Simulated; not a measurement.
# Ni4Pr2, PBE: a self-consistent calculation at fixed positions

Program: an electronic-structure code (development build), plane waves with its own PAW datasets. The cell matches entry 1521762 of the Crystallography Open Database, at 1.010 times its volume per atom.

## Input

Lengths are in Å, energies in eV and positions fractional. Keys for the starting density, mixing and convergence are left out.

```yaml
crystal:
  lattice:
    - [0.0, 3.646985, 3.646985]
    - [3.646985, 0.0, 3.646985]
    - [3.646985, 3.646985, 0.0]
  atoms:
    - { symbol: Ni, position: [0.625, 0.625, 0.625] }
    - { symbol: Ni, position: [0.125, 0.625, 0.625] }
    - { symbol: Ni, position: [0.625, 0.625, 0.125] }
    - { symbol: Ni, position: [0.625, 0.125, 0.625] }
    - { symbol: Pr, position: [0.0, 0.0, 0.0] }
    - { symbol: Pr, position: [0.25, 0.25, 0.25] }
kpoints:
  mp_grid: { grid: [4, 4, 4], shift: [0.0, 0.0, 0.0] }
magnetization:
  spin_polarized: false
scf:
  occupations: { method: fermi_dirac, width: 0.0757 }
  lower_state_search: "off"
hamiltonian:
  pseudopotentials: { kind: paw }
  xc: pbe
basis:
  ecutwfc: 420
```

## Result

- Free energy: -37229.4596 eV per cell, -6204.9099 eV per atom (its zero depends on the PAW datasets)
- Energy extrapolated to zero smearing: -37229.2230 eV per cell
- Valence electrons: 98
- k-points at the start of the run: 8
- Spin: not polarised

Electrons near each atom are the smooth valence density's integral over a sphere (radii in Å: Ni 1.38, Pr 1.40). The spheres may overlap, only waves up to 11 Å⁻¹ are summed, and the values aren't ionic charges.

| Atom | Electrons |
|---|---|
| Ni 1 | 17.70 |
| Ni 2 | 17.70 |
| Ni 3 | 17.70 |
| Ni 4 | 17.70 |
| Pr 5 | 10.64 |
| Pr 6 | 10.64 |

Long-wave Fourier components of the smooth valence density, as its integral over the cell times exp(-iG·r), in electrons:

| h k l | d, Å | Re | Im |
|---|---|---|---|
| 0 1 0 | 4.211 | -13.7 | 13.7 |
| 1 0 0 | 4.211 | -13.7 | 13.7 |
| 0 0 1 | 4.211 | -13.7 | 13.7 |
| 1 1 1 | 4.211 | -13.7 | -13.7 |
| 0 1 -1 | 2.579 | 8.65 | 0.00 |
| 1 0 -1 | 2.579 | 8.65 | 0.00 |
| 1 2 1 | 2.579 | 8.65 | 0.00 |
| 1 -1 0 | 2.579 | 8.65 | 0.00 |
| 2 1 1 | 2.579 | 8.65 | 0.00 |
| 1 1 2 | 2.579 | 8.65 | 0.00 |
| 0 2 1 | 2.199 | 19.0 | 19.0 |
| 1 2 0 | 2.199 | 19.0 | 19.0 |
| 2 0 1 | 2.199 | 19.0 | 19.0 |
| 2 1 0 | 2.199 | 19.0 | 19.0 |

This state isn't known to be the ground state.
